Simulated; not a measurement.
# Pd3Tl3B3, a composed functional: a self-consistent calculation at fixed positions

Program: an electronic-structure code (development build), plane waves with its own PAW datasets. The cell is a known structure type with other elements put in, at an estimated volume. It was generated, and needn't be a real material.

## Input

Lengths are in Å, energies in eV and positions fractional. Keys for the starting density, mixing and convergence are left out.

```yaml
crystal:
  lattice:
    - [3.461768, 5.995958, 0.0]
    - [-3.461768, 5.995958, 0.0]
    - [0.0, 0.0, 3.459109]
  atoms:
    - { symbol: Pd, position: [0.0, 0.0, 0.5] }
    - { symbol: Tl, position: [0.245, 0.755, 0.0] }
    - { symbol: Tl, position: [0.755, 0.0, 0.0] }
    - { symbol: Tl, position: [0.0, 0.245, 0.0] }
    - { symbol: B, position: [0.585, 0.415, 0.5] }
    - { symbol: B, position: [0.415, 0.0, 0.5] }
    - { symbol: B, position: [0.0, 0.585, 0.5] }
    - { symbol: Pd, position: [0.3333, 0.3334, 0.0] }
    - { symbol: Pd, position: [0.6667, 0.6666, 0.0] }
kpoints:
  mp_grid: { grid: [3, 3, 5], shift: [0.0, 0.0, 0.0] }
magnetization:
  spin_polarized: false
scf:
  occupations: { method: fermi_dirac }
  lower_state_search: "off"
hamiltonian:
  pseudopotentials: { kind: paw }
  xc:
    exchange: { pbe: { weight: 1.0, kappa: 0.707, mu: 0.2554 } }
    correlation: { pbe: { weight: 1.0, beta: 0.044 } }
basis:
  ecutwfc: 420
```

## Result

- Free energy: -56026.2354 eV per cell, -6225.1373 eV per atom (its zero depends on the PAW datasets)
- Energy extrapolated to zero smearing: -56026.1655 eV per cell
- Valence electrons: 102
- k-points at the start of the run: 12
- Spin: not polarised

Electrons near each atom are the smooth valence density's integral over a sphere (radii in Å: Pd 1.40, Tl 1.40, B 1.15). The spheres may overlap, only waves up to 11 Å⁻¹ are summed, and the values aren't ionic charges.

| Atom | Electrons |
|---|---|
| Pd 1 | 18.21 |
| Tl 2 | 11.69 |
| Tl 3 | 11.69 |
| Tl 4 | 11.69 |
| B 5 | 2.17 |
| B 6 | 2.17 |
| B 7 | 2.17 |
| Pd 8 | 17.26 |
| Pd 9 | 17.26 |

Long-wave Fourier components of the smooth valence density, as its integral over the cell times exp(-iG·r), in electrons:

| h k l | d, Å | Re | Im |
|---|---|---|---|
| 0 1 0 | 5.996 | 9.72 | 0.00 |
| 1 0 0 | 5.996 | 9.73 | 0.00 |
| 1 1 0 | 5.996 | 9.73 | 0.00 |
| 1 -1 0 | 3.462 | 29.4 | 12.3 |
| 1 2 0 | 3.462 | 29.4 | 12.3 |
| 2 1 0 | 3.462 | 29.4 | -12.3 |
| 0 0 1 | 3.459 | 31.8 | 0.00 |
| 0 2 0 | 2.998 | -4.32 | 0.00 |
| 2 0 0 | 2.998 | -4.35 | 0.00 |
| 2 2 0 | 2.998 | -4.35 | 0.00 |
| 0 1 1 | 2.996 | -15.1 | 0.00 |
| 0 1 -1 | 2.996 | -15.1 | 0.00 |
| 1 0 1 | 2.996 | -15.1 | 0.00 |
| 1 0 -1 | 2.996 | -15.1 | 0.00 |

This state isn't known to be the ground state.
